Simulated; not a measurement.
# SnAg2S4Ba, PBE: a self-consistent calculation at fixed positions

Program: an electronic-structure code (development build), plane waves with its own PAW datasets. The cell is a known structure type with other elements put in, then strained and with its atoms displaced. It was generated, and needn't be a real material.

## Input

Lengths are in Å, energies in eV and positions fractional. Keys for the starting density, mixing and convergence are left out.

```yaml
crystal:
  lattice:
    - [-3.345239, 3.499682, 4.221561]
    - [3.251234, -3.271315, 3.947]
    - [3.584474, 3.51055, -4.027063]
  atoms:
    - { symbol: Sn, position: [0.493898, 0.490614, 0.985578] }
    - { symbol: Ag, position: [0.76826, 0.247436, 0.518243] }
    - { symbol: Ag, position: [0.278508, 0.747956, 0.51349] }
    - { symbol: S, position: [0.532596, 0.523854, 0.379801] }
    - { symbol: S, position: [0.450685, 0.843218, 0.005529] }
    - { symbol: S, position: [0.15303, 0.144041, 0.610302] }
    - { symbol: S, position: [0.87081, 0.4752, 0.991222] }
    - { symbol: Ba, position: [0.010254, 0.000985, 0.992413] }
kpoints:
  mp_grid: { grid: [4, 4, 4], shift: [0.5, 0.5, 0.0] }
magnetization:
  spin_polarized: false
scf:
  occupations: { method: gaussian, width: 0.2416 }
  lower_state_search: "off"
hamiltonian:
  pseudopotentials: { kind: paw }
  xc: pbe
basis:
  ecutwfc: 420
```

## Result

- Free energy: -30768.4389 eV per cell, -3846.0549 eV per atom (its zero depends on the PAW datasets)
- Energy extrapolated to zero smearing: -30768.4389 eV per cell
- Valence electrons: 86
- k-points at the start of the run: 32
- Spin: not polarised

Electrons near each atom are the smooth valence density's integral over a sphere (radii in Å: Sn 1.40, Ag 1.40, S 1.32, Ba 1.40). The spheres may overlap, only waves up to 11 Å⁻¹ are summed, and the values aren't ionic charges.

| Atom | Electrons |
|---|---|
| Sn 1 | 12.69 |
| Ag 2 | 18.02 |
| Ag 3 | 18.01 |
| S 4 | 5.41 |
| S 5 | 5.54 |
| S 6 | 5.44 |
| S 7 | 5.38 |
| Ba 8 | 7.34 |

Long-wave Fourier components of the smooth valence density, as the integral over the cell of the density times exp(-iG·r), in electrons:

| h k l | d, Å | Re | Im |
|---|---|---|---|
| 1 0 0 | 5.463 | -8.85 | -1.66 |
| 1 0 -1 | 5.302 | -5.89 | -1.20 |
| 0 1 0 | 5.167 | -8.29 | -0.49 |
| 0 1 -1 | 5.164 | -9.03 | 0.76 |
| 0 0 1 | 5.062 | -12.5 | 4.41 |
| 1 -1 0 | 4.719 | -12.7 | 4.10 |
| 1 1 -1 | 4.079 | -21.3 | 0.59 |
| 1 -1 1 | 3.494 | 30.3 | -6.48 |
| 1 -1 -1 | 3.411 | 30.4 | -2.58 |
| 1 1 0 | 3.210 | 37.9 | -12.2 |
| 2 0 -1 | 3.176 | 38.1 | 4.30 |
| 1 1 -2 | 3.143 | 37.2 | -8.64 |
| 1 0 1 | 3.022 | -2.49 | 4.29 |
| 0 2 -1 | 3.003 | 35.5 | 11.0 |

This state isn't known to be the ground state.
